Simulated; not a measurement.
# K4H4O4, PBE: a self-consistent calculation at fixed positions

Program: an electronic-structure code (development build), plane waves with its own PAW datasets. The cell is strained, with displaced atoms. It was generated, and needn't be a real material.

## Input

Lengths are in Å, energies in eV and positions fractional. Keys for the starting density, mixing and convergence are left out.

```yaml
crystal:
  lattice:
    - [5.796108, 0.132728, 0.03174]
    - [0.088635, 4.170371, -0.00911]
    - [-2.599043, -0.077139, 7.52707]
  atoms:
    - { symbol: K, position: [0.765569, 0.259729, 0.063625] }
    - { symbol: K, position: [0.74059, 0.746931, 0.444043] }
    - { symbol: K, position: [0.23287, 0.735891, 0.94151] }
    - { symbol: K, position: [0.259749, 0.240737, 0.562523] }
    - { symbol: H, position: [0.308328, 0.140338, 0.234602] }
    - { symbol: H, position: [0.191649, 0.62182, 0.272335] }
    - { symbol: H, position: [0.695177, 0.866379, 0.762575] }
    - { symbol: H, position: [0.814044, 0.371872, 0.74274] }
    - { symbol: O, position: [0.446461, 0.263983, 0.215688] }
    - { symbol: O, position: [0.05686, 0.770731, 0.295047] }
    - { symbol: O, position: [0.554686, 0.737822, 0.78514] }
    - { symbol: O, position: [0.937865, 0.224231, 0.708536] }
kpoints:
  mp_grid: { grid: [4, 4, 3], shift: [0.5, 0.0, 0.0] }
magnetization:
  spin_polarized: false
scf:
  occupations: { method: fermi_dirac }
  lower_state_search: "off"
hamiltonian:
  pseudopotentials: { kind: paw }
  xc: pbe
basis:
  ecutwfc: 420
```

## Result

- Free energy: -8489.8952 eV per cell, -707.4913 eV per atom (its zero depends on the PAW datasets)
- Energy extrapolated to zero smearing: -8489.8952 eV per cell
- Valence electrons: 64
- k-points at the start of the run: 24
- Spin: not polarised

Electrons near each atom are the smooth valence density's integral over a sphere (radii in Å: K 1.40, H 0.66, O 0.95). The spheres may overlap, only waves up to 11 Å⁻¹ are summed, and the values aren't ionic charges.

| Atom | Electrons |
|---|---|
| K 1 | 7.86 |
| K 2 | 7.87 |
| K 3 | 7.85 |
| K 4 | 7.87 |
| H 5 | 0.94 |
| H 6 | 0.91 |
| H 7 | 0.87 |
| H 8 | 0.94 |
| O 9 | 5.73 |
| O 10 | 5.72 |
| O 11 | 5.69 |
| O 12 | 5.73 |

Long-wave Fourier components of the smooth valence density, as its integral over the cell times exp(-iG·r), in electrons:

| h k l | d, Å | Re | Im |
|---|---|---|---|
| 0 0 1 | 7.541 | -0.72 | 0.11 |
| 1 0 0 | 5.486 | 0.50 | 0.23 |
| 1 0 -1 | 5.322 | -3.06 | -0.12 |
| 0 1 0 | 4.167 | -0.08 | -0.01 |
| 1 0 1 | 3.883 | -3.48 | -0.10 |
| 0 0 2 | 3.771 | -3.21 | -0.31 |
| 1 0 -2 | 3.713 | 0.24 | -0.42 |
| 0 1 -1 | 3.655 | -1.07 | -0.55 |
| 0 1 1 | 3.640 | -1.77 | 0.20 |
| 1 1 0 | 3.385 | 1.53 | 0.00 |
| 1 1 -1 | 3.351 | 1.11 | 0.58 |
| 1 -1 0 | 3.256 | 1.21 | -0.29 |
| 1 -1 -1 | 3.216 | -0.63 | 0.28 |
| 2 0 -1 | 2.893 | -0.01 | 0.17 |

This state isn't known to be the ground state.
